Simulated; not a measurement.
# H2Hf, PBE0: a self-consistent calculation at fixed positions

Program: an electronic-structure code (development build), plane waves with its own PAW datasets. The cell is strained, with displaced atoms. It was generated, and needn't be a real material.

## Input

Lengths are in Å, energies in eV and positions fractional. Keys for the starting density, mixing and convergence are left out.

```yaml
crystal:
  lattice:
    - [-1.703323, 1.813161, 2.239561]
    - [1.705491, -1.715059, 2.163052]
    - [1.714618, 1.726354, -2.161323]
  atoms:
    - { symbol: H, position: [0.79571, 0.209844, 0.490451] }
    - { symbol: H, position: [0.24348, 0.753262, 0.47442] }
    - { symbol: Hf, position: [0.969949, 0.017043, 0.962676] }
kpoints:
  mp_grid: { grid: [4, 4, 5], shift: [0, 0, 0] }
magnetization:
  spin_polarized: false
scf:
  occupations: { method: fermi_dirac }
hamiltonian:
  pseudopotentials: { kind: paw }
  xc: pbe0
basis:
  ecutwfc: 420
```

## Result

The hybrid ran on the mesh above. Its free energy and density were then corrected to a 6×7×7 mesh, by adding the change that a PBE run showed between the two meshes.

- Free energy: -15752.3498 eV per cell, -5250.7833 eV per atom (its zero depends on the PAW datasets)
- Valence electrons: 28
- k-points at the start of the run: 42
- Spin: not polarised

Electrons near each atom are the smooth valence density's integral over a sphere (radii in Å: H 0.66, Hf 1.40). The spheres may overlap, only waves up to 11 Å⁻¹ are summed, and the values aren't ionic charges.

| Atom | Electrons |
|---|---|
| H 1 | 0.78 |
| H 2 | 0.74 |
| Hf 3 | 24.13 |

Long-wave Fourier components of the smooth valence density, as its integral over the cell times exp(-iG·r), in electrons:

| h k l | d, Å | Re | Im |
|---|---|---|---|
| 1 0 0 | 2.818 | 16.5 | 3.13 |
| 0 1 0 | 2.701 | 16.1 | -1.72 |
| 1 0 -1 | 2.699 | 15.9 | -0.69 |
| 0 1 -1 | 2.699 | 14.8 | -5.39 |
| 0 0 1 | 2.467 | 13.4 | 3.36 |
| 1 -1 0 | 2.451 | 13.2 | 4.64 |
| 1 1 -1 | 2.200 | 12.3 | -1.93 |
| 1 -1 1 | 1.768 | 9.63 | 5.08 |
| 1 -1 -1 | 1.710 | 10.5 | 0.33 |
| 1 1 0 | 1.668 | 10.2 | 0.77 |
| 2 0 -1 | 1.662 | 9.99 | 1.09 |
| 1 1 -2 | 1.617 | 9.00 | -3.54 |
| 0 2 -1 | 1.613 | 8.72 | -3.79 |
| 1 0 1 | 1.502 | 7.05 | 3.20 |

This state isn't known to be the ground state.
